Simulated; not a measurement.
# Cd2W2O8, PBE: a self-consistent calculation at fixed positions

Program: an electronic-structure code (development build), plane waves with its own PAW datasets. The cell matches entry 9013912 of the Crystallography Open Database, at 0.995 times its volume per atom.

## Input

Lengths are in Å, energies in eV and positions fractional. Keys for the starting density, mixing and convergence are left out.

```yaml
crystal:
  lattice:
    - [5.01899, 0.0, 0.0]
    - [0.0, 5.851496, 0.0]
    - [-0.132402, 0.0, 5.056183]
  atoms:
    - { symbol: Cd, position: [0.5, 0.6977, 0.25] }
    - { symbol: Cd, position: [0.5, 0.3023, 0.75] }
    - { symbol: W, position: [0.0, 0.1785, 0.25] }
    - { symbol: W, position: [0.0, 0.8215, 0.75] }
    - { symbol: O, position: [0.203, 0.098, 0.949] }
    - { symbol: O, position: [0.797, 0.098, 0.551] }
    - { symbol: O, position: [0.797, 0.902, 0.051] }
    - { symbol: O, position: [0.203, 0.902, 0.449] }
    - { symbol: O, position: [0.242, 0.372, 0.383] }
    - { symbol: O, position: [0.758, 0.372, 0.117] }
    - { symbol: O, position: [0.758, 0.628, 0.617] }
    - { symbol: O, position: [0.242, 0.628, 0.883] }
kpoints:
  mp_grid: { grid: [4, 3, 4], shift: [0.0, 0.5, 0.5] }
magnetization:
  spin_polarized: false
scf:
  occupations: { method: fermi_dirac }
  lower_state_search: "off"
hamiltonian:
  pseudopotentials: { kind: paw }
  xc: pbe
basis:
  ecutwfc: 420
```

## Result

- Free energy: -41820.5554 eV per cell, -3485.0463 eV per atom (its zero depends on the PAW datasets)
- Energy extrapolated to zero smearing: -41820.5554 eV per cell
- Valence electrons: 116
- k-points at the start of the run: 16
- Spin: not polarised

Electrons near each atom are the smooth valence density's integral over a sphere (radii in Å: Cd 1.40, W 1.40, O 0.95). The spheres may overlap, only waves up to 11 Å⁻¹ are summed, and the values aren't ionic charges.

| Atom | Electrons |
|---|---|
| Cd 1 | 18.71 |
| Cd 2 | 18.71 |
| W 3 | 13.68 |
| W 4 | 13.68 |
| O 5 | 5.78 |
| O 6 | 5.78 |
| O 7 | 5.78 |
| O 8 | 5.78 |
| O 9 | 5.77 |
| O 10 | 5.77 |
| O 11 | 5.77 |
| O 12 | 5.77 |

Long-wave Fourier components of the smooth valence density, as its integral over the cell times exp(-iG·r), in electrons:

| h k l | d, Å | Re | Im |
|---|---|---|---|
| 0 1 0 | 5.851 | 1.18 | 0.00 |
| 1 0 0 | 5.017 | -5.35 | 0.00 |
| 0 1 1 | 3.826 | 6.94 | 0.00 |
| 0 1 -1 | 3.826 | -6.94 | 0.00 |
| 1 1 0 | 3.809 | 21.6 | 0.00 |
| 1 -1 0 | 3.809 | 21.6 | 0.00 |
| 1 1 -1 | 3.072 | 38.6 | 0.00 |
| 1 -1 -1 | 3.072 | -38.6 | 0.00 |
| 1 1 1 | 3.014 | -37.7 | 0.00 |
| 1 -1 1 | 3.014 | 37.7 | 0.00 |
| 0 2 0 | 2.926 | -24.5 | 0.00 |
| 0 2 1 | 2.532 | -8.34 | 0.00 |
| 0 2 -1 | 2.532 | 8.34 | 0.00 |
| 0 0 2 | 2.528 | -21.0 | 0.00 |

This state isn't known to be the ground state.
